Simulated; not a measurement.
# O3NiSr, r2SCAN: a self-consistent calculation at fixed positions

Program: an electronic-structure code (development build), plane waves with its own PAW datasets. The cell is a known structure type with other elements put in, at an estimated volume. It was generated, and needn't be a real material.

## Input

Lengths are in Å, energies in eV and positions fractional. Keys for the starting density, mixing and convergence are left out.

```yaml
crystal:
  lattice:
    - [3.81204824, 0.0, 0.0]
    - [0.0, 3.81204824, 0.0]
    - [0.0, 0.0, 3.81204824]
  atoms:
    - { symbol: O, position: [0.5, 0.0, 0.0] }
    - { symbol: O, position: [0.0, 0.5, 0.0] }
    - { symbol: O, position: [0.0, 0.0, 0.5] }
    - { symbol: Ni, position: [0.0, 0.0, 0.0] }
    - { symbol: Sr, position: [0.5, 0.5, 0.5] }
kpoints:
  mp_grid: { grid: [5, 5, 5], shift: [0.0, 0.0, 0.0] }
magnetization:
  spin_polarized: false
scf:
  occupations: { method: fermi_dirac }
  lower_state_search: "off"
hamiltonian:
  pseudopotentials: { kind: paw }
  xc: r2scan
basis:
  ecutwfc: 500
```

## Result

- Free energy: -11107.0595 eV per cell, -2221.4119 eV per atom (its zero depends on the PAW datasets)
- Energy extrapolated to zero smearing: -11106.9547 eV per cell
- Valence electrons: 46
- k-points at the start of the run: 10
- Spin: not polarised

Electrons near each atom are the smooth valence density's integral over a sphere (radii in Å: O 0.95, Ni 1.38, Sr 1.40). The spheres may overlap, only waves up to 11 Å⁻¹ are summed, and the values aren't ionic charges.

| Atom | Electrons |
|---|---|
| O 1 | 5.66 |
| O 2 | 5.66 |
| O 3 | 5.66 |
| Ni 4 | 18.64 |
| Sr 5 | 8.10 |

Long-wave Fourier components of the smooth valence density, as its integral over the cell times exp(-iG·r), in electrons:

| h k l | d, Å | Re | Im |
|---|---|---|---|
| 0 0 1 | 3.812 | 13.8 | 0.00 |
| 0 1 0 | 3.812 | 13.8 | 0.00 |
| 1 0 0 | 3.812 | 13.8 | 0.00 |
| 0 1 1 | 2.696 | 12.5 | 0.00 |
| 0 1 -1 | 2.696 | 12.5 | 0.00 |
| 1 0 1 | 2.696 | 12.5 | 0.00 |
| 1 0 -1 | 2.696 | 12.5 | 0.00 |
| 1 1 0 | 2.696 | 12.5 | 0.00 |
| 1 -1 0 | 2.696 | 12.5 | 0.00 |
| 1 1 1 | 2.201 | -1.88 | 0.00 |
| 1 1 -1 | 2.201 | -1.88 | 0.00 |
| 1 -1 1 | 2.201 | -1.88 | 0.00 |
| 1 -1 -1 | 2.201 | -1.88 | 0.00 |
| 0 0 2 | 1.906 | 20.4 | 0.00 |

This state isn't known to be the ground state.
